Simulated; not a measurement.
# V2Cd2Cu2O8B, PBEsol: a self-consistent calculation at fixed positions

Program: an electronic-structure code (development build), plane waves with its own PAW datasets. The cell is a crystal's, with a point defect. It was generated, and needn't be a real material.

## Input

Lengths are in Å, energies in eV and positions fractional. Keys for the starting density, mixing and convergence are left out.

```yaml
crystal:
  lattice:
    - [3.016554, 4.553928, -0.02759]
    - [3.09682, -4.606359, -0.072321]
    - [0.111954, -0.032741, -6.783386]
  atoms:
    - { symbol: V, position: [0.357459, 0.620614, 0.243406] }
    - { symbol: V, position: [0.641508, 0.35357, 0.741915] }
    - { symbol: Cd, position: [0.005519, 0.025823, 0.502816] }
    - { symbol: Cd, position: [0.972818, 0.991748, 0.004081] }
    - { symbol: Cu, position: [0.688826, 0.310038, 0.24375] }
    - { symbol: Cu, position: [0.313894, 0.678008, 0.760059] }
    - { symbol: O, position: [0.703378, 0.752536, 0.252988] }
    - { symbol: O, position: [0.284956, 0.235246, 0.750109] }
    - { symbol: O, position: [0.764924, 0.704987, 0.743556] }
    - { symbol: O, position: [0.229913, 0.287784, 0.253009] }
    - { symbol: O, position: [0.248997, 0.741494, 0.458071] }
    - { symbol: O, position: [0.74274, 0.255869, 0.964744] }
    - { symbol: O, position: [0.73159, 0.233135, 0.536856] }
    - { symbol: O, position: [0.257977, 0.75177, 0.047596] }
    - { symbol: B, position: [0.525257, 0.973983, 0.961968] }
kpoints:
  mp_grid: { grid: [4, 4, 3], shift: [0.5, 0.5, 0.0] }
magnetization:
  spin_polarized: false
scf:
  occupations: { method: fermi_dirac }
  lower_state_search: "off"
hamiltonian:
  pseudopotentials: { kind: paw }
  xc: pbesol
basis:
  ecutwfc: 420
```

## Result

- Free energy: -39952.5073 eV per cell, -2663.5005 eV per atom (its zero depends on the PAW datasets)
- Energy extrapolated to zero smearing: -39952.4249 eV per cell
- Valence electrons: 155
- k-points at the start of the run: 24
- Spin: not polarised

Electrons near each atom are the smooth valence density's integral over a sphere (radii in Å: V 1.40, Cd 1.40, Cu 1.40, O 0.95, B 1.15). The spheres may overlap, only waves up to 11 Å⁻¹ are summed, and the values aren't ionic charges.

| Atom | Electrons |
|---|---|
| V 1 | 14.58 |
| V 2 | 14.22 |
| Cd 3 | 18.64 |
| Cd 4 | 18.72 |
| Cu 5 | 18.44 |
| Cu 6 | 18.44 |
| O 7 | 5.63 |
| O 8 | 5.61 |
| O 9 | 5.59 |
| O 10 | 5.68 |
| O 11 | 5.58 |
| O 12 | 5.82 |
| O 13 | 5.69 |
| O 14 | 5.81 |
| B 15 | 3.20 |

Long-wave Fourier components of the smooth valence density, as its integral over the cell times exp(-iG·r), in electrons:

| h k l | d, Å | Re | Im |
|---|---|---|---|
| 0 0 1 | 6.780 | 3.46 | -0.11 |
| 0 1 0 | 5.123 | 5.97 | -3.06 |
| 1 0 0 | 5.043 | 2.45 | 2.64 |
| 1 -1 0 | 4.580 | 3.35 | 5.95 |
| 0 1 1 | 4.153 | -8.74 | 5.22 |
| 1 0 1 | 4.090 | 6.82 | 1.56 |
| 0 1 -1 | 4.025 | 10.6 | 3.57 |
| 1 0 -1 | 4.005 | -11.7 | 3.29 |
| 1 -1 -1 | 3.812 | -5.14 | 1.69 |
| 1 -1 1 | 3.779 | -0.13 | 0.87 |
| 0 0 2 | 3.390 | -20.5 | -1.72 |
| 1 1 0 | 3.055 | 71.0 | 2.56 |
| 0 1 2 | 2.871 | 47.9 | -0.58 |
| 1 0 2 | 2.842 | 49.2 | 1.51 |

This state isn't known to be the ground state.
